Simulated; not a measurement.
# ZrK2B2O6, PBE: a self-consistent calculation at fixed positions

Program: an electronic-structure code (development build), plane waves with its own PAW datasets. The cell is strained, with displaced atoms. It was generated, and needn't be a real material.

## Input

Lengths are in Å, energies in eV and positions fractional. Keys for the starting density, mixing and convergence are left out.

```yaml
crystal:
  lattice:
    - [2.67536, 4.6297, -0.000282]
    - [-2.678646, 4.631597, -0.000455]
    - [0.001287, -3.087569, 5.91522]
  atoms:
    - { symbol: Zr, position: [0.990621, 0.013658, 0.999162] }
    - { symbol: K, position: [0.211919, 0.201841, 0.627676] }
    - { symbol: K, position: [0.791964, 0.797539, 0.37675] }
    - { symbol: B, position: [0.411145, 0.392453, 0.209835] }
    - { symbol: B, position: [0.606656, 0.599147, 0.794926] }
    - { symbol: O, position: [0.2588, 0.260767, 0.218064] }
    - { symbol: O, position: [0.714328, 0.251837, 0.216925] }
    - { symbol: O, position: [0.288062, 0.683548, 0.210904] }
    - { symbol: O, position: [0.297059, 0.732493, 0.786938] }
    - { symbol: O, position: [0.75416, 0.750039, 0.771647] }
    - { symbol: O, position: [0.728334, 0.297328, 0.780318] }
kpoints:
  mp_grid: { grid: [4, 4, 3], shift: [0.0, 0.0, 0.0] }
magnetization:
  spin_polarized: false
scf:
  occupations: { method: fermi_dirac }
  lower_state_search: "off"
hamiltonian:
  pseudopotentials: { kind: paw }
  xc: pbe
basis:
  ecutwfc: 420
```

## Result

- Free energy: -10989.3019 eV per cell, -999.0274 eV per atom (its zero depends on the PAW datasets)
- Energy extrapolated to zero smearing: -10989.3019 eV per cell
- Valence electrons: 72
- k-points at the start of the run: 26
- Spin: not polarised

Electrons near each atom are the smooth valence density's integral over a sphere (radii in Å: Zr 1.40, K 1.40, B 1.15, O 0.95). The spheres may overlap, only waves up to 11 Å⁻¹ are summed, and the values aren't ionic charges.

| Atom | Electrons |
|---|---|
| Zr 1 | 10.16 |
| K 2 | 7.87 |
| K 3 | 7.87 |
| B 4 | 5.50 |
| B 5 | 4.76 |
| O 6 | 5.91 |
| O 7 | 5.88 |
| O 8 | 5.88 |
| O 9 | 5.83 |
| O 10 | 5.81 |
| O 11 | 5.88 |

Long-wave Fourier components of the smooth valence density, as the integral over the cell of the density times exp(-iG·r), in electrons:

| h k l | d, Å | Re | Im |
|---|---|---|---|
| 0 0 1 | 5.915 | 6.99 | 0.24 |
| 0 1 0 | 4.486 | 4.36 | -0.97 |
| 1 0 0 | 4.483 | 3.52 | 0.74 |
| 1 1 -1 | 4.481 | 6.58 | 0.07 |
| 0 1 -1 | 4.110 | 7.62 | -1.25 |
| 1 0 -1 | 4.107 | 7.32 | -0.96 |
| 1 1 0 | 4.105 | 8.16 | 0.91 |
| 0 1 1 | 3.205 | -1.57 | -0.21 |
| 1 0 1 | 3.204 | -0.68 | 0.30 |
| 1 1 -2 | 3.204 | 0.39 | -1.29 |
| 0 0 2 | 2.958 | -21.2 | -0.70 |
| 0 1 -2 | 2.818 | 23.2 | -0.14 |
| 1 0 -2 | 2.818 | 23.2 | -0.47 |
| 1 1 1 | 2.817 | 22.6 | -0.25 |

This state isn't known to be the ground state.
